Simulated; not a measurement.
# Ta5As4, PBEsol: a self-consistent calculation at fixed positions

Program: an electronic-structure code (development build), plane waves with its own PAW datasets. The cell matches entry 8104117 of the Crystallography Open Database, at 1.032 times its volume per atom.

## Input

Lengths are in Å, energies in eV and positions fractional. Keys for the starting density, mixing and convergence are left out.

```yaml
crystal:
  lattice:
    - [0.0, 0.0, 3.466297]
    - [4.951167, -4.951167, 1.733148]
    - [4.951167, 4.951167, -1.733148]
  atoms:
    - { symbol: Ta, position: [0.0, 0.0, 0.0] }
    - { symbol: As, position: [0.284, 0.7678, 0.3358] }
    - { symbol: As, position: [0.0518, 0.6642, 0.7678] }
    - { symbol: As, position: [0.716, 0.2322, 0.6642] }
    - { symbol: As, position: [0.9482, 0.3358, 0.2322] }
    - { symbol: Ta, position: [0.3682, 0.9368, 0.6732] }
    - { symbol: Ta, position: [0.305, 0.3268, 0.9368] }
    - { symbol: Ta, position: [0.6318, 0.0632, 0.3268] }
    - { symbol: Ta, position: [0.695, 0.6732, 0.0632] }
kpoints:
  mp_grid: { grid: [6, 3, 3], shift: [0.5, 0.5, 0.5] }
magnetization:
  spin_polarized: false
scf:
  occupations: { method: methfessel_paxton, width: 0.2051 }
  lower_state_search: "off"
hamiltonian:
  pseudopotentials: { kind: paw }
  xc: pbesol
basis:
  ecutwfc: 420
```

## Result

- Free energy: -68289.5030 eV per cell, -7587.7226 eV per atom (its zero depends on the PAW datasets)
- Energy extrapolated to zero smearing: -68289.5011 eV per cell
- Valence electrons: 125
- k-points at the start of the run: 27
- Spin: not polarised

Electrons near each atom are the smooth valence density's integral over a sphere (radii in Å: Ta 1.40, As 1.40). The spheres may overlap, only waves up to 11 Å⁻¹ are summed, and the values aren't ionic charges.

| Atom | Electrons |
|---|---|
| Ta 1 | 11.37 |
| As 2 | 14.33 |
| As 3 | 14.33 |
| As 4 | 14.33 |
| As 5 | 14.33 |
| Ta 6 | 11.29 |
| Ta 7 | 11.29 |
| Ta 8 | 11.29 |
| Ta 9 | 11.29 |

Long-wave Fourier components of the smooth valence density, as its integral over the cell times exp(-iG·r), in electrons:

| h k l | d, Å | Re | Im |
|---|---|---|---|
| 0 0 1 | 7.002 | 10.6 | 0.00 |
| 0 1 0 | 7.002 | 10.6 | 0.00 |
| 0 1 1 | 4.951 | -9.84 | 0.00 |
| 0 1 -1 | 4.951 | -9.84 | 0.00 |
| 0 0 2 | 3.501 | -22.0 | 0.00 |
| 0 2 0 | 3.501 | -22.0 | 0.00 |
| 1 0 0 | 3.272 | 8.12 | 0.00 |
| 1 0 -1 | 3.272 | 8.12 | 0.00 |
| 1 1 0 | 3.272 | 8.12 | 0.00 |
| 1 1 -1 | 3.272 | 8.12 | 0.00 |
| 0 1 2 | 3.131 | -4.49 | 0.00 |
| 0 1 -2 | 3.131 | 13.5 | 0.00 |
| 0 2 1 | 3.131 | 13.5 | 0.00 |
| 0 2 -1 | 3.131 | -4.49 | 0.00 |

This state isn't known to be the ground state.
